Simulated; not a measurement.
# Mg2Na2O6C2, r2SCAN: a self-consistent calculation at fixed positions

Program: an electronic-structure code (development build), plane waves with its own PAW datasets. The cell is a known structure type with other elements put in, at an estimated volume, with no exact symmetry. It was generated, and needn't be a real material.

## Input

Lengths are in Å, energies in eV and positions fractional. Keys for the starting density, mixing and convergence are left out.

```yaml
crystal:
  lattice:
    - [5.08510344, -0.08629439, -0.11124777]
    - [2.61829686, -4.46635226, -0.08855878]
    - [1.06539392, -0.05681324, -5.54897779]
  atoms:
    - { symbol: Mg, position: [0.985932, 0.004513, 0.002059] }
    - { symbol: Mg, position: [0.986622, 0.011774, 0.501556] }
    - { symbol: Na, position: [0.304794, 0.353356, 0.770292] }
    - { symbol: Na, position: [0.703678, 0.678627, 0.231774] }
    - { symbol: O, position: [0.840491, 0.800666, 0.780333] }
    - { symbol: O, position: [0.364489, 0.794857, 0.711349] }
    - { symbol: O, position: [0.178586, 0.174072, 0.215716] }
    - { symbol: O, position: [0.617654, 0.159299, 0.295836] }
    - { symbol: O, position: [0.852048, 0.322058, 0.751902] }
    - { symbol: O, position: [0.197954, 0.616222, 0.260399] }
    - { symbol: C, position: [0.673849, 0.652399, 0.731552] }
    - { symbol: C, position: [0.346823, 0.355067, 0.239003] }
kpoints:
  mp_grid: { grid: [4, 4, 3], shift: [0.0, 0.0, 0.0] }
magnetization:
  spin_polarized: false
scf:
  occupations: { method: tetrahedron }
  lower_state_search: "off"
hamiltonian:
  pseudopotentials: { kind: paw }
  xc: r2scan
basis:
  ecutwfc: 500
```

## Result

- Free energy: -10746.0785 eV per cell, -895.5065 eV per atom (its zero depends on the PAW datasets)
- Valence electrons: 82
- k-points at the start of the run: 26
- Spin: not polarised

Electrons near each atom are the smooth valence density's integral over a sphere (radii in Å: Mg 1.40, Na 1.40, O 0.95, C 1.06). The spheres may overlap, only waves up to 11 Å⁻¹ are summed, and the values aren't ionic charges.

| Atom | Electrons |
|---|---|
| Mg 1 | 9.51 |
| Mg 2 | 9.57 |
| Na 3 | 8.39 |
| Na 4 | 8.38 |
| O 5 | 5.82 |
| O 6 | 5.90 |
| O 7 | 5.76 |
| O 8 | 6.02 |
| O 9 | 5.87 |
| O 10 | 6.20 |
| C 11 | 4.67 |
| C 12 | 5.80 |

Long-wave Fourier components of the smooth valence density, as its integral over the cell times exp(-iG·r), in electrons:

| h k l | d, Å | Re | Im |
|---|---|---|---|
| 0 0 1 | 5.524 | 0.80 | 0.21 |
| 0 1 0 | 4.421 | 7.26 | -0.27 |
| 1 1 0 | 4.391 | 5.99 | 2.64 |
| 1 0 0 | 4.278 | 11.2 | 0.34 |
| 1 1 1 | 3.812 | 0.72 | 3.33 |
| 1 0 1 | 3.708 | 1.04 | 1.76 |
| 0 1 1 | 3.475 | -2.53 | -2.05 |
| 0 1 -1 | 3.429 | 0.67 | 1.12 |
| 1 1 -1 | 3.155 | -6.06 | -2.54 |
| 1 0 -1 | 3.129 | 2.41 | -2.43 |
| 0 0 2 | 2.762 | -25.9 | -0.13 |
| 1 1 2 | 2.571 | 11.8 | -1.17 |
| 1 2 0 | 2.570 | 20.5 | -3.40 |
| 1 0 2 | 2.529 | 13.8 | 1.95 |

This state isn't known to be the ground state.
